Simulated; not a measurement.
# TiCl6Zr, PBEsol: a self-consistent calculation at fixed positions

Program: an electronic-structure code (development build), plane waves with its own PAW datasets. The cell is a known structure type with other elements put in, at an estimated volume. It was generated, and needn't be a real material.

## Input

Lengths are in Å, energies in eV and positions fractional. Keys for the starting density, mixing and convergence are left out.

```yaml
crystal:
  lattice:
    - [0.0, 5.156603, 5.156603]
    - [5.156603, 0.0, 5.156603]
    - [5.156603, 5.156603, 0.0]
  atoms:
    - { symbol: Ti, position: [0.5, 0.5, 0.5] }
    - { symbol: Cl, position: [0.24318, 0.24318, 0.75682] }
    - { symbol: Cl, position: [0.75682, 0.75682, 0.24318] }
    - { symbol: Cl, position: [0.75682, 0.24318, 0.24318] }
    - { symbol: Cl, position: [0.24318, 0.75682, 0.75682] }
    - { symbol: Cl, position: [0.24318, 0.75682, 0.24318] }
    - { symbol: Cl, position: [0.75682, 0.24318, 0.75682] }
    - { symbol: Zr, position: [0.0, 0.0, 0.0] }
kpoints:
  mp_grid: { grid: [3, 3, 3], shift: [0.0, 0.0, 0.0] }
magnetization:
  spin_polarized: false
scf:
  occupations: { method: fermi_dirac }
  lower_state_search: "off"
hamiltonian:
  pseudopotentials: { kind: paw }
  xc: pbesol
basis:
  ecutwfc: 420
```

## Result

- Free energy: -12978.8825 eV per cell, -1622.3603 eV per atom (its zero depends on the PAW datasets)
- Energy extrapolated to zero smearing: -12978.7415 eV per cell
- Valence electrons: 66
- k-points at the start of the run: 4
- Spin: not polarised

Electrons near each atom are the smooth valence density's integral over a sphere (radii in Å: Ti 1.40, Cl 1.28, Zr 1.40). The spheres may overlap, only waves up to 11 Å⁻¹ are summed, and the values aren't ionic charges.

| Atom | Electrons |
|---|---|
| Ti 1 | 10.41 |
| Cl 2 | 6.20 |
| Cl 3 | 6.20 |
| Cl 4 | 6.20 |
| Cl 5 | 6.20 |
| Cl 6 | 6.20 |
| Cl 7 | 6.20 |
| Zr 8 | 9.91 |

Long-wave Fourier components of the smooth valence density, as its integral over the cell times exp(-iG·r), in electrons:

| h k l | d, Å | Re | Im |
|---|---|---|---|
| 0 0 1 | 5.954 | 0.94 | 0.00 |
| 0 1 0 | 5.954 | 0.94 | 0.00 |
| 1 0 0 | 5.954 | 0.94 | 0.00 |
| 1 1 1 | 5.954 | 0.94 | 0.00 |
| 0 1 1 | 5.157 | 29.4 | 0.00 |
| 1 0 1 | 5.157 | 29.4 | 0.00 |
| 1 1 0 | 5.157 | 29.4 | 0.00 |
| 0 1 -1 | 3.646 | 6.42 | 0.00 |
| 1 0 -1 | 3.646 | 6.42 | 0.00 |
| 1 1 2 | 3.646 | 6.42 | 0.00 |
| 1 2 1 | 3.646 | 6.42 | 0.00 |
| 1 -1 0 | 3.646 | 6.42 | 0.00 |
| 2 1 1 | 3.646 | 6.42 | 0.00 |
| 0 1 2 | 3.110 | -1.69 | 0.00 |

This state isn't known to be the ground state.
